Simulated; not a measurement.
# SmB6, PBE: a self-consistent calculation at fixed positions

Program: an electronic-structure code (development build), plane waves with its own PAW datasets. The cell is disordered. It was generated, and needn't be a real material.

## Input

Lengths are in Å, energies in eV and positions fractional. Keys for the starting density, mixing and convergence are left out.

```yaml
crystal:
  lattice:
    - [4.426697, 0.176586, -0.103232]
    - [0.057702, 4.019598, 0.484027]
    - [0.65903, -0.317074, 4.026117]
  atoms:
    - { symbol: Sm, position: [0.267253, 0.418977, 0.602439] }
    - { symbol: B, position: [0.56782, 0.897393, 0.67054] }
    - { symbol: B, position: [0.953837, 0.74562, 0.192783] }
    - { symbol: B, position: [0.953941, 0.94204, 0.595769] }
    - { symbol: B, position: [0.654456, 0.088944, 0.193594] }
    - { symbol: B, position: [0.371441, 0.797944, 0.084578] }
    - { symbol: B, position: [0.725511, 0.543716, 0.912707] }
kpoints:
  mp_grid: { grid: [4, 5, 5], shift: [0.5, 0.0, 0.5] }
magnetization:
  spin_polarized: false
scf:
  occupations: { method: fermi_dirac }
  lower_state_search: "off"
hamiltonian:
  pseudopotentials: { kind: paw }
  xc: pbe
basis:
  ecutwfc: 420
```

## Result

- Free energy: -9170.9299 eV per cell, -1310.1328 eV per atom (its zero depends on the PAW datasets)
- Energy extrapolated to zero smearing: -9170.6590 eV per cell
- Valence electrons: 34
- k-points at the start of the run: 50
- Spin: not polarised

Electrons near each atom are the smooth valence density's integral over a sphere (radii in Å: Sm 1.40, B 1.15). The spheres may overlap, only waves up to 11 Å⁻¹ are summed, and the values aren't ionic charges.

| Atom | Electrons |
|---|---|
| Sm 1 | 14.07 |
| B 2 | 3.11 |
| B 3 | 2.97 |
| B 4 | 2.90 |
| B 5 | 2.72 |
| B 6 | 2.99 |
| B 7 | 2.87 |

Long-wave Fourier components of the smooth valence density, as the integral over the cell of the density times exp(-iG·r), in electrons:

| h k l | d, Å | Re | Im |
|---|---|---|---|
| 1 0 0 | 4.386 | -2.06 | -7.33 |
| 0 0 1 | 4.052 | -6.71 | 5.88 |
| 0 1 0 | 4.041 | -5.97 | -0.17 |
| 1 0 1 | 3.196 | 4.35 | 6.46 |
| 1 1 0 | 3.042 | -3.61 | 8.74 |
| 0 1 1 | 2.915 | 6.51 | -0.48 |
| 1 -1 0 | 2.907 | 3.97 | 6.50 |
| 0 1 -1 | 2.811 | 1.37 | 8.37 |
| 1 0 -1 | 2.797 | -4.77 | 7.61 |
| 1 1 1 | 2.586 | 0.09 | -8.93 |
| 1 -1 1 | 2.434 | -8.12 | -1.64 |
| 1 1 -1 | 2.304 | 4.02 | -3.93 |
| 1 -1 -1 | 2.296 | -0.27 | -7.98 |
| 2 0 0 | 2.193 | -4.99 | 1.43 |

This state isn't known to be the ground state. Spin polarisation was switched off, and a magnetic state may lie much lower.
